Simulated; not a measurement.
# Cs4O8Li2V2, PBE: a self-consistent calculation at fixed positions

Program: an electronic-structure code (development build), plane waves with its own PAW datasets. The cell is a slab in vacuum. It was generated, and needn't be a real material.

## Input

Lengths are in Å, energies in eV and positions fractional. Keys for the starting density, mixing and convergence are left out.

```yaml
crystal:
  lattice:
    - [10.039926, 0.0, 0.0]
    - [-4.426199, -9.624974, 0.0]
    - [0.0, 0.0, 12.501135]
  atoms:
    - { symbol: Cs, position: [0.957054, 0.574782, 0.231558] }
    - { symbol: Cs, position: [0.582781, 0.820523, 0.016491] }
    - { symbol: O, position: [0.146357, 0.458515, 0.119045] }
    - { symbol: O, position: [0.270255, 0.04381, 0.192913] }
    - { symbol: O, position: [0.702155, 0.660647, 0.216844] }
    - { symbol: O, position: [0.521307, 0.994023, 0.200514] }
    - { symbol: O, position: [0.420367, 0.453611, 0.088558] }
    - { symbol: O, position: [0.270602, 0.807524, 0.087361] }
    - { symbol: Li, position: [0.626811, 0.551713, 0.103213] }
    - { symbol: Li, position: [0.169671, 0.62777, 0.020436] }
    - { symbol: Cs, position: [0.844639, 0.204946, 0.044627] }
    - { symbol: Cs, position: [0.023779, 0.904155, 0.02543] }
    - { symbol: O, position: [0.826014, 0.961685, 0.179004] }
    - { symbol: O, position: [0.71841, 0.425559, 0.063205] }
    - { symbol: V, position: [0.251957, 0.43407, 0.027851] }
    - { symbol: V, position: [0.326269, 0.912641, 0.193475] }
kpoints:
  mp_grid: { grid: [2, 2, 1], shift: [0.0, 0.0, 0.0] }
magnetization:
  spin_polarized: false
scf:
  occupations: { method: fermi_dirac }
  lower_state_search: "off"
hamiltonian:
  pseudopotentials: { kind: paw }
  xc: pbe
basis:
  ecutwfc: 420
```

## Result

- Free energy: -33450.8346 eV per cell, -2090.6772 eV per atom (its zero depends on the PAW datasets)
- Energy extrapolated to zero smearing: -33450.5082 eV per cell
- Valence electrons: 116
- k-points at the start of the run: 4
- Spin: not polarised

Electrons near each atom are the smooth valence density's integral over a sphere (radii in Å: Cs 1.40, O 0.95, Li 1.40, V 1.40). The spheres may overlap, only waves up to 11 Å⁻¹ are summed, and the values aren't ionic charges.

| Atom | Electrons |
|---|---|
| Cs 1 | 6.68 |
| Cs 2 | 6.68 |
| O 3 | 5.69 |
| O 4 | 5.58 |
| O 5 | 5.33 |
| O 6 | 5.51 |
| O 7 | 5.53 |
| O 8 | 5.73 |
| Li 9 | 3.73 |
| Li 10 | 2.92 |
| Cs 11 | 6.67 |
| Cs 12 | 6.68 |
| O 13 | 5.28 |
| O 14 | 5.35 |
| V 15 | 13.22 |
| V 16 | 13.95 |

Long-wave Fourier components of the smooth valence density, as its integral over the cell times exp(-iG·r), in electrons:

| h k l | d, Å | Re | Im |
|---|---|---|---|
| 0 0 1 | 12.501 | 74.8 | -64.5 |
| 0 1 0 | 9.625 | -0.75 | 16.3 |
| 1 0 0 | 9.122 | -3.26 | -13.5 |
| 1 -1 0 | 8.673 | -8.50 | 5.04 |
| 0 1 1 | 7.626 | 5.72 | -1.62 |
| 0 1 -1 | 7.626 | -20.4 | 11.7 |
| 1 0 1 | 7.369 | -8.32 | -7.01 |
| 1 0 -1 | 7.369 | 5.21 | -15.6 |
| 1 -1 1 | 7.126 | -8.65 | 23.5 |
| 1 -1 -1 | 7.126 | 7.53 | 3.10 |
| 0 0 2 | 6.251 | 8.87 | -57.4 |
| 1 1 0 | 5.561 | -3.64 | -5.20 |
| 1 -2 0 | 5.259 | -22.0 | -6.94 |
| 0 1 2 | 5.242 | -14.2 | -9.54 |

This state isn't known to be the ground state.
